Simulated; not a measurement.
# Sc2O3Cu2, PBE: a self-consistent calculation at fixed positions

Program: an electronic-structure code (development build), plane waves with its own PAW datasets. The cell is a crystal's, with a point defect. It was generated, and needn't be a real material.

## Input

Lengths are in Å, energies in eV and positions fractional. Keys for the starting density, mixing and convergence are left out.

```yaml
crystal:
  lattice:
    - [1.673182, 2.8845, 0.01731]
    - [-1.65624, 2.874719, 0.048911]
    - [-0.11099, 0.134284, 11.669562]
  atoms:
    - { symbol: Sc, position: [0.002875, 0.979344, 0.000648] }
    - { symbol: Sc, position: [0.003811, 0.97432, 0.502784] }
    - { symbol: O, position: [0.330978, 0.342646, 0.095544] }
    - { symbol: O, position: [0.637652, 0.661857, 0.598485] }
    - { symbol: O, position: [0.621646, 0.65718, 0.919927] }
    - { symbol: Cu, position: [0.318664, 0.349228, 0.254129] }
    - { symbol: Cu, position: [0.648009, 0.671702, 0.758869] }
kpoints:
  mp_grid: { grid: [6, 6, 2], shift: [0.5, 0.0, 0.5] }
magnetization:
  spin_polarized: false
scf:
  occupations: { method: fermi_dirac, width: 0.0182 }
  lower_state_search: "off"
hamiltonian:
  pseudopotentials: { kind: paw }
  xc: pbe
basis:
  ecutwfc: 420
```

## Result

- Free energy: -19229.5606 eV per cell, -2747.0801 eV per atom (its zero depends on the PAW datasets)
- Energy extrapolated to zero smearing: -19229.5606 eV per cell
- Valence electrons: 78
- k-points at the start of the run: 36
- Spin: not polarised

Electrons near each atom are the smooth valence density's integral over a sphere (radii in Å: Sc 1.40, O 0.95, Cu 1.40). The spheres may overlap, only waves up to 11 Å⁻¹ are summed, and the values aren't ionic charges.

| Atom | Electrons |
|---|---|
| Sc 1 | 9.83 |
| Sc 2 | 9.46 |
| O 3 | 5.70 |
| O 4 | 5.67 |
| O 5 | 5.74 |
| Cu 6 | 18.40 |
| Cu 7 | 18.75 |

Long-wave Fourier components of the smooth valence density, as its integral over the cell times exp(-iG·r), in electrons:

| h k l | d, Å | Re | Im |
|---|---|---|---|
| 0 0 1 | 11.666 | 5.79 | 2.98 |
| 0 0 2 | 5.833 | -9.84 | -3.24 |
| 0 0 3 | 3.889 | -0.67 | 5.40 |
| 0 0 4 | 2.916 | 31.9 | -6.99 |
| 1 0 0 | 2.890 | -10.6 | 0.67 |
| 1 1 0 | 2.879 | -5.29 | -3.53 |
| 0 1 0 | 2.874 | -10.3 | 6.38 |
| 1 1 1 | 2.810 | 30.2 | 2.62 |
| 0 1 1 | 2.809 | -32.0 | -1.35 |
| 1 0 -1 | 2.808 | 27.0 | 2.25 |
| 1 0 1 | 2.802 | -31.9 | -6.44 |
| 1 1 -1 | 2.780 | -32.7 | 0.44 |
| 0 1 -1 | 2.773 | 27.2 | -2.48 |
| 0 1 2 | 2.607 | 19.0 | 3.19 |

This state isn't known to be the ground state.
